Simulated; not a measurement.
# CrFeO2Br2, a composed functional: a self-consistent calculation at fixed positions

Program: an electronic-structure code (development build), plane waves with its own PAW datasets. The cell is a crystal's, with a point defect. It was generated, and needn't be a real material.

## Input

Lengths are in Å, energies in eV and positions fractional. Keys for the starting density, mixing and convergence are left out.

```yaml
crystal:
  lattice:
    - [3.886666, 0.06837, -0.201232]
    - [0.057202, 3.28774, -0.012872]
    - [-0.43549, -0.033294, 8.712829]
  atoms:
    - { symbol: Cr, position: [0.271647, 0.25935, 0.096888], spin: -3.0 }
    - { symbol: Fe, position: [0.714784, 0.813939, 0.879766], spin: 4.0 }
    - { symbol: O, position: [0.239333, 0.786404, 0.929111], spin: 0.0 }
    - { symbol: O, position: [0.788315, 0.223395, 0.053867], spin: 0.0 }
    - { symbol: Br, position: [0.254419, 0.731674, 0.306996], spin: 0.0 }
    - { symbol: Br, position: [0.773012, 0.284348, 0.671754], spin: 0.0 }
kpoints:
  mp_grid: { grid: [3, 3, 1], shift: [0, 0, 0] }
magnetization:
  spin_polarized: true
scf:
  occupations: { method: methfessel_paxton, width: 0.0205 }
hamiltonian:
  pseudopotentials: { kind: paw }
  xc:
    exchange: hjs_pbesol
    correlation: pbesol
    exx: { coeff: 0.249, omega: 0.267 }
basis:
  ecutwfc: 420
```

## Result

The hybrid ran on the mesh above. Its free energy and density were then corrected to a 5×6×2 mesh, by adding the change that a PBEsol run showed between the two meshes.

- Free energy: -14443.7455 eV per cell, -2407.2909 eV per atom (its zero depends on the PAW datasets)
- Valence electrons: 56
- k-points at the start of the run: 5
- Spin: collinear
- Total spin moment of the cell: about 2.0 μB

Electrons near each atom are the smooth valence density's integral over a sphere (radii in Å: Cr 1.40, Fe 1.40, O 0.95, Br 1.40). The spheres may overlap, only waves up to 11 Å⁻¹ are summed, and the values aren't ionic charges. The spin moments are the program's own, from other spheres that don't overlap.

| Atom | Electrons | Spin moment, μB |
|---|---|---|
| Cr 1 | 13.50 | -2.42 |
| Fe 2 | 15.44 | 3.87 |
| O 3 | 5.70 | 0.24 |
| O 4 | 5.72 | 0.20 |
| Br 5 | 6.15 | 0.06 |
| Br 6 | 6.15 | 0.21 |

Long-wave Fourier components of the smooth valence density, as its integral over the cell times exp(-iG·r), in electrons:

| h k l | d, Å | Re | Im |
|---|---|---|---|
| 0 0 1 | 8.679 | 27.3 | 3.07 |
| 0 0 2 | 4.339 | 5.94 | 2.58 |
| 1 0 0 | 3.870 | -2.13 | 1.60 |
| 1 0 -1 | 3.676 | 15.4 | 0.65 |
| 1 0 1 | 3.408 | -18.0 | -0.71 |
| 0 1 0 | 3.286 | 4.76 | 1.01 |
| 0 1 -1 | 3.078 | 15.3 | -3.33 |
| 0 1 1 | 3.068 | -5.63 | 3.28 |
| 1 0 -2 | 3.046 | 9.33 | 0.75 |
| 0 0 3 | 2.893 | -0.99 | 1.18 |
| 1 0 2 | 2.753 | -8.93 | -3.29 |
| 0 1 -2 | 2.626 | 27.7 | -8.42 |
| 0 1 2 | 2.613 | -24.3 | 1.58 |
| 1 1 0 | 2.549 | -6.31 | 1.97 |

This state isn't known to be the ground state.
